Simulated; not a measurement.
# N4S4C4Eu2, a composed functional: a self-consistent calculation at fixed positions

Program: an electronic-structure code (development build), plane waves with its own PAW datasets. The cell is strained, with displaced atoms. It was generated, and needn't be a real material.

## Input

Lengths are in Å, energies in eV and positions fractional. Keys for the starting density, mixing and convergence are left out.

```yaml
crystal:
  lattice:
    - [4.881618, 3.31424, 0.0259]
    - [4.808887, -3.206454, 0.010107]
    - [0.192576, -0.017013, -8.522386]
  atoms:
    - { symbol: "N", position: [0.722425, 0.17341, 0.445299] }
    - { symbol: "N", position: [0.84129, 0.274115, 0.049832] }
    - { symbol: "N", position: [0.274834, 0.836846, 0.548902] }
    - { symbol: "N", position: [0.171493, 0.717849, 0.942433] }
    - { symbol: S, position: [0.244508, 0.348417, 0.324267] }
    - { symbol: S, position: [0.663112, 0.746569, 0.170449] }
    - { symbol: S, position: [0.759828, 0.642834, 0.67568] }
    - { symbol: S, position: [0.350538, 0.244622, 0.829161] }
    - { symbol: C, position: [0.517329, 0.247136, 0.400147] }
    - { symbol: C, position: [0.751165, 0.488481, 0.104165] }
    - { symbol: C, position: [0.483505, 0.758108, 0.597927] }
    - { symbol: C, position: [0.240294, 0.518375, 0.902147] }
    - { symbol: Eu, position: [0.087523, 0.907361, 0.2509] }
    - { symbol: Eu, position: [0.898265, 0.089489, 0.753287] }
kpoints:
  mp_grid: { grid: [4, 4, 2], shift: [0.5, 0.0, 0.0] }
magnetization:
  spin_polarized: false
scf:
  occupations: { method: fermi_dirac }
  lower_state_search: "off"
hamiltonian:
  pseudopotentials: { kind: paw }
  xc:
    exchange: { pbe: { weight: 1.0, kappa: 0.564, mu: 0.1082 } }
    correlation: pbesol
total_charge: -2
basis:
  ecutwfc: 420
```

## Result

- Free energy: -23275.2120 eV per cell, -1662.5151 eV per atom (its zero depends on the PAW datasets)
- Energy extrapolated to zero smearing: -23274.2688 eV per cell
- Valence electrons: 96
- k-points at the start of the run: 16
- Spin: not polarised

Electrons near each atom are the smooth valence density's integral over a sphere (radii in Å: N 1.02, S 1.32, C 1.06, Eu 1.40). The spheres may overlap, only waves up to 11 Å⁻¹ are summed, and the values aren't ionic charges.

| Atom | Electrons |
|---|---|
| N 1 | 5.30 |
| N 2 | 5.19 |
| N 3 | 5.23 |
| N 4 | 5.46 |
| S 5 | 5.73 |
| S 6 | 6.00 |
| S 7 | 5.69 |
| S 8 | 5.78 |
| C 9 | 4.85 |
| C 10 | 4.90 |
| C 11 | 4.71 |
| C 12 | 5.13 |
| Eu 13 | 14.83 |
| Eu 14 | 14.82 |

Long-wave Fourier components of the smooth valence density, as its integral over the cell times exp(-iG·r), in electrons:

| h k l | d, Å | Re | Im |
|---|---|---|---|
| 0 0 1 | 8.523 | 0.44 | -0.11 |
| 1 0 0 | 5.465 | 15.0 | 1.12 |
| 0 1 0 | 5.353 | 14.1 | -0.02 |
| 1 1 0 | 4.843 | 26.0 | 1.14 |
| 1 0 1 | 4.615 | 1.54 | -0.41 |
| 1 0 -1 | 4.587 | 14.8 | 0.89 |
| 0 1 1 | 4.563 | -1.64 | 0.14 |
| 0 1 -1 | 4.505 | -14.1 | -0.33 |
| 0 0 2 | 4.261 | -16.8 | 1.10 |
| 1 1 1 | 4.246 | -0.86 | 0.21 |
| 1 1 -1 | 4.177 | 0.34 | 0.20 |
| 1 0 2 | 3.372 | -2.44 | -0.91 |
| 0 1 2 | 3.357 | -2.22 | 0.32 |
| 1 0 -2 | 3.350 | -28.2 | -1.36 |

This state isn't known to be the ground state.
